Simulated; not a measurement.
# Fe3SnS4, r2SCAN: a self-consistent calculation at fixed positions

Program: an electronic-structure code (development build), plane waves with its own PAW datasets. The cell is a known structure type with other elements put in, then strained and with its atoms displaced. It was generated, and needn't be a real material.

## Input

Lengths are in Å, energies in eV and positions fractional. Keys for the starting density, mixing and convergence are left out.

```yaml
crystal:
  lattice:
    - [-0.0039, 5.53008, -0.005131]
    - [5.570763, -0.0039, 0.000112]
    - [2.783325, 2.767988, -5.300793]
  atoms:
    - { symbol: Fe, position: [0.004322, 0.02226, 0.974053] }
    - { symbol: Sn, position: [0.483884, 0.499607, 0.997373] }
    - { symbol: Fe, position: [0.238408, 0.766056, 0.497566] }
    - { symbol: Fe, position: [0.748282, 0.255687, 0.491749] }
    - { symbol: S, position: [0.36393, 0.392131, 0.723102] }
    - { symbol: S, position: [0.620115, 0.120614, 0.275801] }
    - { symbol: S, position: [0.873631, 0.891444, 0.758482] }
    - { symbol: S, position: [0.110428, 0.617692, 0.272769] }
kpoints:
  mp_grid: { grid: [4, 4, 4], shift: [0.0, 0.0, 0.0] }
magnetization:
  spin_polarized: false
scf:
  occupations: { method: fermi_dirac }
  lower_state_search: "off"
hamiltonian:
  pseudopotentials: { kind: paw }
  xc: r2scan
basis:
  ecutwfc: 500
```

## Result

- Free energy: -23117.5335 eV per cell, -2889.6917 eV per atom (its zero depends on the PAW datasets)
- Energy extrapolated to zero smearing: -23117.3489 eV per cell
- Valence electrons: 86
- k-points at the start of the run: 36
- Spin: not polarised

Electrons near each atom are the smooth valence density's integral over a sphere (radii in Å: Fe 1.40, Sn 1.40, S 1.32). The spheres may overlap, only waves up to 11 Å⁻¹ are summed, and the values aren't ionic charges.

| Atom | Electrons |
|---|---|
| Fe 1 | 15.56 |
| Sn 2 | 12.32 |
| Fe 3 | 15.64 |
| Fe 4 | 15.69 |
| S 5 | 5.47 |
| S 6 | 5.45 |
| S 7 | 5.49 |
| S 8 | 5.45 |

Long-wave Fourier components of the smooth valence density, as its integral over the cell times exp(-iG·r), in electrons:

| h k l | d, Å | Re | Im |
|---|---|---|---|
| 0 0 1 | 5.298 | -4.98 | 1.57 |
| 0 1 0 | 4.931 | 3.65 | -2.07 |
| 0 1 1 | 4.931 | 2.16 | 0.96 |
| 1 0 1 | 4.906 | 3.59 | 1.28 |
| 1 0 0 | 4.899 | 4.25 | -1.41 |
| 1 -1 0 | 3.927 | -3.22 | 0.48 |
| 1 1 1 | 3.922 | -3.21 | 0.59 |
| 1 -1 1 | 3.157 | 42.5 | 18.6 |
| 1 1 2 | 3.154 | 42.5 | -7.01 |
| 1 -1 -1 | 3.153 | 44.9 | -9.32 |
| 1 1 0 | 3.150 | 43.2 | 9.53 |
| 0 1 -1 | 2.983 | 2.98 | -2.95 |
| 0 1 2 | 2.983 | 4.10 | 2.69 |
| 1 0 2 | 2.979 | 1.50 | 2.91 |

This state isn't known to be the ground state.
